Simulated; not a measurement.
# Pd2Mn6N2, PBE: a self-consistent calculation at fixed positions

Program: an electronic-structure code (development build), plane waves with its own PAW datasets. The cell is strained, with displaced atoms. It was generated, and needn't be a real material.

## Input

Lengths are in Å, energies in eV and positions fractional. Keys for the starting density, mixing and convergence are left out.

```yaml
crystal:
  lattice:
    - [3.908959, 0.006203, -3.780629]
    - [-0.01282, 4.064313, -0.019023]
    - [3.943206, -0.031843, 3.814875]
  atoms:
    - { symbol: Pd, position: [0.994814, 0.997142, 0.002793], spin: 1.0 }
    - { symbol: Pd, position: [0.490787, 0.988526, 0.485346], spin: 1.0 }
    - { symbol: Mn, position: [0.249233, 0.500179, 0.760033], spin: 4.5 }
    - { symbol: Mn, position: [0.745296, 0.492153, 0.253668], spin: 4.5 }
    - { symbol: Mn, position: [0.999665, 0.996754, 0.500684], spin: 4.5 }
    - { symbol: Mn, position: [0.504743, 0.994014, 0.000217], spin: 4.5 }
    - { symbol: Mn, position: [0.262259, 0.502168, 0.237062], spin: 4.5 }
    - { symbol: Mn, position: [0.745192, 0.53108, 0.760055], spin: 4.5 }
    - { symbol: "N", position: [0.996752, 0.507719, 0.507305] }
    - { symbol: "N", position: [0.504469, 0.502558, 0.011373] }
kpoints:
  mp_grid: { grid: [4, 5, 4], shift: [0.5, 0.5, 0.0] }
magnetization:
  spin_polarized: true
scf:
  occupations: { method: fermi_dirac }
hamiltonian:
  pseudopotentials: { kind: paw }
  xc: pbe
basis:
  ecutwfc: 420
```

## Result

- Free energy: -38109.2893 eV per cell, -3810.9289 eV per atom (its zero depends on the PAW datasets)
- Energy extrapolated to zero smearing: -38109.1696 eV per cell
- Valence electrons: 136
- k-points at the start of the run: 40
- Spin: collinear
- Total spin moment of the cell: about 0.9 μB

Electrons near each atom are the smooth valence density's integral over a sphere (radii in Å: Pd 1.40, Mn 1.40, N 1.02). The spheres may overlap, only waves up to 11 Å⁻¹ are summed, and the values aren't ionic charges. The spin moments are the program's own, from other spheres that don't overlap.

| Atom | Electrons | Spin moment, μB |
|---|---|---|
| Pd 1 | 17.40 | 0.01 |
| Pd 2 | 17.40 | 0.04 |
| Mn 3 | 14.76 | -2.73 |
| Mn 4 | 14.92 | -2.60 |
| Mn 5 | 14.63 | 2.96 |
| Mn 6 | 14.72 | 2.92 |
| Mn 7 | 15.14 | 2.31 |
| Mn 8 | 15.08 | -2.19 |
| N 9 | 5.10 | 0.01 |
| N 10 | 5.30 | 0.00 |

Long-wave Fourier components of the smooth valence density, as its integral over the cell times exp(-iG·r), in electrons:

| h k l | d, Å | Re | Im |
|---|---|---|---|
| 0 0 1 | 5.483 | 2.50 | -1.79 |
| 1 0 0 | 5.435 | -1.72 | 0.28 |
| 0 1 0 | 4.064 | -3.79 | 4.17 |
| 1 0 1 | 3.926 | -4.09 | 2.90 |
| 1 0 -1 | 3.797 | -4.04 | -2.13 |
| 0 1 -1 | 3.283 | 0.52 | 0.62 |
| 1 1 0 | 3.259 | 0.09 | -0.76 |
| 1 -1 0 | 3.251 | 2.88 | 0.84 |
| 0 1 1 | 3.247 | -4.36 | -1.48 |
| 1 -1 1 | 2.833 | 8.45 | 4.37 |
| 1 1 1 | 2.815 | 7.97 | -0.39 |
| 1 1 -1 | 2.788 | 8.47 | 5.34 |
| 1 -1 -1 | 2.761 | 8.69 | -0.12 |
| 0 0 2 | 2.742 | 8.21 | 2.07 |

This state isn't known to be the ground state.
